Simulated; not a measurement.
# B6Pd2, PBE: a self-consistent calculation at fixed positions

Program: an electronic-structure code (development build), plane waves with its own PAW datasets. The cell is a slab in vacuum. It was generated, and needn't be a real material.

## Input

Lengths are in Å, energies in eV and positions fractional. Keys for the starting density, mixing and convergence are left out.

```yaml
crystal:
  lattice:
    - [4.170627, 0.0, 0.0]
    - [-0.118421, -4.208809, 0.0]
    - [0.0, 0.0, 12.590034]
  atoms:
    - { symbol: B, position: [0.517633, 0.01948, 0.301351] }
    - { symbol: B, position: [0.007085, 0.751037, 0.04512] }
    - { symbol: B, position: [0.546359, 0.998994, 0.125902] }
    - { symbol: B, position: [0.994998, 0.233045, 0.04203] }
    - { symbol: B, position: [0.777883, 0.517825, 0.207994] }
    - { symbol: B, position: [0.279598, 0.495909, 0.203878] }
    - { symbol: Pd, position: [0.013484, 0.043074, 0.204221] }
    - { symbol: Pd, position: [0.510266, 0.516201, 0.039621] }
kpoints:
  mp_grid: { grid: [4, 4, 1], shift: [0.0, 0.0, 0.0] }
magnetization:
  spin_polarized: false
scf:
  occupations: { method: fermi_dirac }
  lower_state_search: "off"
hamiltonian:
  pseudopotentials: { kind: paw }
  xc: pbe
basis:
  ecutwfc: 420
```

## Result

- Free energy: -14870.1173 eV per cell, -1858.7647 eV per atom (its zero depends on the PAW datasets)
- Energy extrapolated to zero smearing: -14870.0510 eV per cell
- Valence electrons: 54
- k-points at the start of the run: 10
- Spin: not polarised

Electrons near each atom are the smooth valence density's integral over a sphere (radii in Å: B 1.15, Pd 1.40). The spheres may overlap, only waves up to 11 Å⁻¹ are summed, and the values aren't ionic charges.

| Atom | Electrons |
|---|---|
| B 1 | 2.16 |
| B 2 | 2.50 |
| B 3 | 2.51 |
| B 4 | 2.50 |
| B 5 | 2.48 |
| B 6 | 2.51 |
| Pd 7 | 17.71 |
| Pd 8 | 17.46 |

Long-wave Fourier components of the smooth valence density, as its integral over the cell times exp(-iG·r), in electrons:

| h k l | d, Å | Re | Im |
|---|---|---|---|
| 0 0 1 | 12.590 | 30.0 | -32.8 |
| 0 0 2 | 6.295 | -1.23 | -22.5 |
| 0 1 0 | 4.209 | -0.15 | -2.43 |
| 0 0 3 | 4.197 | -0.32 | -1.01 |
| 1 0 0 | 4.169 | 0.08 | 0.44 |
| 0 1 1 | 3.992 | -12.8 | -8.47 |
| 0 1 -1 | 3.992 | -6.31 | 9.31 |
| 1 0 1 | 3.958 | -6.91 | -6.98 |
| 1 0 -1 | 3.958 | -6.27 | 8.51 |
| 0 1 2 | 3.499 | -21.0 | 4.41 |
| 0 1 -2 | 3.499 | -19.0 | 3.73 |
| 1 0 2 | 3.476 | -17.9 | -0.35 |
| 1 0 -2 | 3.476 | -18.1 | 3.18 |
| 0 0 4 | 3.147 | 12.9 | -0.44 |

This state isn't known to be the ground state.
